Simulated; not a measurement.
# Cu4Cl7Br, a composed functional: a self-consistent calculation at fixed positions

Program: an electronic-structure code (development build), plane waves with its own PAW datasets. The cell is a crystal's, with a point defect. It was generated, and needn't be a real material.

## Input

Lengths are in Å, energies in eV and positions fractional. Keys for the starting density, mixing and convergence are left out.

```yaml
crystal:
  lattice:
    - [0.030033, 6.4506, 0.043307]
    - [6.689592, -3.19388, 0.121706]
    - [0.066433, 1.575592, -5.644922]
  atoms:
    - { symbol: Cu, position: [0.033759, 0.990743, 0.972351] }
    - { symbol: Cu, position: [0.999453, 0.487114, 0.991601] }
    - { symbol: Cu, position: [0.472912, 0.990063, 0.003943] }
    - { symbol: Cu, position: [0.482685, 0.483267, 0.006238] }
    - { symbol: Cl, position: [0.275845, 0.40311, 0.769849] }
    - { symbol: Cl, position: [0.279047, 0.897718, 0.762163] }
    - { symbol: Br, position: [0.748099, 0.40024, 0.795197] }
    - { symbol: Cl, position: [0.736335, 0.876378, 0.766527] }
    - { symbol: Cl, position: [0.228305, 0.113115, 0.242474] }
    - { symbol: Cl, position: [0.263153, 0.636042, 0.238703] }
    - { symbol: Cl, position: [0.733271, 0.11403, 0.226747] }
    - { symbol: Cl, position: [0.76076, 0.620078, 0.239006] }
kpoints:
  mp_grid: { grid: [3, 3, 3], shift: [0.0, 0.5, 0.5] }
magnetization:
  spin_polarized: false
scf:
  occupations: { method: gaussian, width: 0.1286 }
  lower_state_search: "off"
hamiltonian:
  pseudopotentials: { kind: paw }
  xc:
    exchange: { pbe: { weight: 1.0, kappa: 1.239, mu: 0.1597 } }
    correlation: pbe
basis:
  ecutwfc: 420
```

## Result

- Free energy: -36637.6593 eV per cell, -3053.1383 eV per atom (its zero depends on the PAW datasets)
- Energy extrapolated to zero smearing: -36637.6086 eV per cell
- Valence electrons: 132
- k-points at the start of the run: 14
- Spin: not polarised

Electrons near each atom are the smooth valence density's integral over a sphere (radii in Å: Cu 1.40, Cl 1.28, Br 1.40). The spheres may overlap, only waves up to 11 Å⁻¹ are summed, and the values aren't ionic charges.

| Atom | Electrons |
|---|---|
| Cu 1 | 18.85 |
| Cu 2 | 19.04 |
| Cu 3 | 19.09 |
| Cu 4 | 19.19 |
| Cl 5 | 6.40 |
| Cl 6 | 6.52 |
| Br 7 | 6.54 |
| Cl 8 | 6.22 |
| Cl 9 | 6.28 |
| Cl 10 | 6.23 |
| Cl 11 | 6.21 |
| Cl 12 | 6.20 |

Long-wave Fourier components of the smooth valence density, as its integral over the cell times exp(-iG·r), in electrons:

| h k l | d, Å | Re | Im |
|---|---|---|---|
| 0 1 0 | 6.705 | 0.38 | 0.67 |
| 1 0 0 | 5.672 | -2.48 | -8.47 |
| 0 0 1 | 5.655 | 74.2 | 2.21 |
| 1 -1 0 | 5.620 | -0.42 | -5.04 |
| 1 0 1 | 4.578 | 0.36 | -4.29 |
| 1 -1 1 | 4.577 | -1.36 | -2.62 |
| 0 1 -1 | 4.346 | -0.20 | -3.27 |
| 0 1 1 | 4.300 | -1.33 | -0.18 |
| 1 1 0 | 3.652 | -0.59 | -4.62 |
| 1 -2 0 | 3.611 | -1.52 | -5.35 |
| 1 0 -1 | 3.604 | -1.49 | -8.95 |
| 1 -1 -1 | 3.578 | -1.05 | -6.83 |
| 0 2 0 | 3.353 | 64.4 | 8.13 |
| 1 1 1 | 3.293 | 0.23 | -3.74 |

This state isn't known to be the ground state.
